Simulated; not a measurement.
# Y2RuMnO6, r2SCAN: a self-consistent calculation at fixed positions

Program: an electronic-structure code (development build), plane waves with its own PAW datasets. The cell is a known structure type with other elements put in, at an estimated volume. It was generated, and needn't be a real material.

## Input

Lengths are in Å, energies in eV and positions fractional. Keys for the starting density, mixing and convergence are left out.

```yaml
crystal:
  lattice:
    - [0.0, 5.237947, 0.0]
    - [5.237947, 0.0, 0.0]
    - [2.618973, 2.618973, -3.809976]
  atoms:
    - { symbol: "Y", position: [0.258, 0.758, 0.484] }
    - { symbol: "Y", position: [0.758, 0.258, 0.484] }
    - { symbol: Ru, position: [0.001, 0.001, 0.998] }
    - { symbol: Mn, position: [0.496, 0.496, 0.008] }
    - { symbol: O, position: [0.767, 0.767, 0.466] }
    - { symbol: O, position: [0.232, 0.232, 0.536] }
    - { symbol: O, position: [0.263, 0.263, 0.956] }
    - { symbol: O, position: [0.263, 0.781, 0.956] }
    - { symbol: O, position: [0.781, 0.781, 0.956] }
    - { symbol: O, position: [0.781, 0.263, 0.956] }
kpoints:
  mp_grid: { grid: [4, 4, 5], shift: [0.5, 0.5, 0.0] }
magnetization:
  spin_polarized: false
scf:
  occupations: { method: cold, width: 0.0438 }
  lower_state_search: "off"
hamiltonian:
  pseudopotentials: { kind: paw }
  xc: r2scan
basis:
  ecutwfc: 500
```

## Result

- Free energy: -20928.7550 eV per cell, -2092.8755 eV per atom (its zero depends on the PAW datasets)
- Energy extrapolated to zero smearing: -20928.7541 eV per cell
- Valence electrons: 89
- k-points at the start of the run: 26
- Spin: not polarised

Electrons near each atom are the smooth valence density's integral over a sphere (radii in Å: Y 1.40, Ru 1.40, Mn 1.40, O 0.95). The spheres may overlap, only waves up to 11 Å⁻¹ are summed, and the values aren't ionic charges.

| Atom | Electrons |
|---|---|
| Y 1 | 8.69 |
| Y 2 | 8.69 |
| Ru 3 | 18.20 |
| Mn 4 | 15.60 |
| O 5 | 5.89 |
| O 6 | 5.92 |
| O 7 | 5.91 |
| O 8 | 5.90 |
| O 9 | 5.91 |
| O 10 | 5.90 |

Long-wave Fourier components of the smooth valence density, as the integral over the cell of the density times exp(-iG·r), in electrons:

| h k l | d, Å | Re | Im |
|---|---|---|---|
| 0 1 0 | 4.316 | 2.18 | -0.55 |
| 0 1 1 | 4.316 | 2.18 | 0.55 |
| 1 0 0 | 4.316 | 2.18 | -0.55 |
| 1 0 1 | 4.316 | 2.18 | 0.55 |
| 0 0 1 | 3.810 | 19.6 | 3.86 |
| 1 1 1 | 3.704 | 20.1 | 0.00 |
| 1 -1 0 | 3.704 | 20.1 | 0.00 |
| 1 1 0 | 2.656 | 18.9 | -0.53 |
| 1 1 2 | 2.656 | 18.9 | 0.53 |
| 1 -1 1 | 2.656 | 18.9 | 0.53 |
| 1 -1 -1 | 2.656 | 18.9 | -0.53 |
| 0 2 1 | 2.619 | 18.5 | 0.00 |
| 2 0 1 | 2.619 | 18.5 | 0.00 |
| 0 1 2 | 2.285 | -2.98 | 1.12 |

This state isn't known to be the ground state. Spin polarisation was switched off, and a magnetic state may lie much lower.
